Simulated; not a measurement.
# Be4, r2SCAN: a self-consistent calculation at fixed positions

Program: an electronic-structure code (development build), plane waves with its own PAW datasets. The cell is a known structure type with other elements put in, at an estimated volume, with no exact symmetry. It was generated, and needn't be a real material.

## Input

Lengths are in Å, energies in eV and positions fractional. Keys for the starting density, mixing and convergence are left out.

```yaml
crystal:
  lattice:
    - [3.33008414, 1.92775439, -0.00335832]
    - [-1.11191601, 1.93102358, 0.02493335]
    - [1.08691729, 1.96170796, 3.53018083]
  atoms:
    - { symbol: Be, position: [0.070867, 0.37591, 0.242258] }
    - { symbol: Be, position: [0.536203, 0.925742, 0.238938] }
    - { symbol: Be, position: [0.477444, 0.094512, 0.723004] }
    - { symbol: Be, position: [0.967086, 0.622727, 0.713993] }
kpoints:
  mp_grid: { grid: [5, 8, 5], shift: [0.0, 0.0, 0.5] }
magnetization:
  spin_polarized: false
scf:
  occupations: { method: fermi_dirac, width: 0.1475 }
  lower_state_search: "off"
hamiltonian:
  pseudopotentials: { kind: paw }
  xc: r2scan
basis:
  ecutwfc: 500
```

## Result

- Free energy: -373.0958 eV per cell, -93.2740 eV per atom (its zero depends on the PAW datasets)
- Energy extrapolated to zero smearing: -373.0879 eV per cell
- Valence electrons: 8
- k-points at the start of the run: 101
- Spin: not polarised

Electrons near each atom are the smooth valence density's integral over a sphere (radii in Å: Be 1.31). The spheres may overlap, only waves up to 11 Å⁻¹ are summed, and the values aren't ionic charges.

| Atom | Electrons |
|---|---|
| Be 1 | 2.56 |
| Be 2 | 2.54 |
| Be 3 | 2.52 |
| Be 4 | 2.55 |

Long-wave Fourier components of the smooth valence density, as its integral over the cell times exp(-iG·r), in electrons:

| h k l | d, Å | Re | Im |
|---|---|---|---|
| 0 0 1 | 3.519 | -0.28 | -0.04 |
| 1 0 0 | 3.379 | -0.07 | -0.13 |
| 1 0 1 | 3.374 | -0.32 | 0.02 |
| 0 1 1 | 2.138 | -0.05 | -0.03 |
| 0 1 0 | 2.111 | 0.06 | -0.01 |
| 1 0 -1 | 2.005 | 0.03 | -0.01 |
| 1 0 2 | 2.001 | 0.03 | 0.02 |
| 1 1 1 | 1.930 | -0.09 | 0.00 |
| 1 -1 0 | 1.926 | -0.13 | 0.00 |
| 2 0 1 | 1.924 | -0.10 | 0.01 |
| 0 0 2 | 1.759 | 0.19 | 0.05 |
| 1 1 2 | 1.705 | -0.21 | -0.03 |
| 1 -1 -1 | 1.704 | 0.20 | -0.03 |
| 2 0 0 | 1.689 | -0.22 | 0.04 |

This state isn't known to be the ground state.
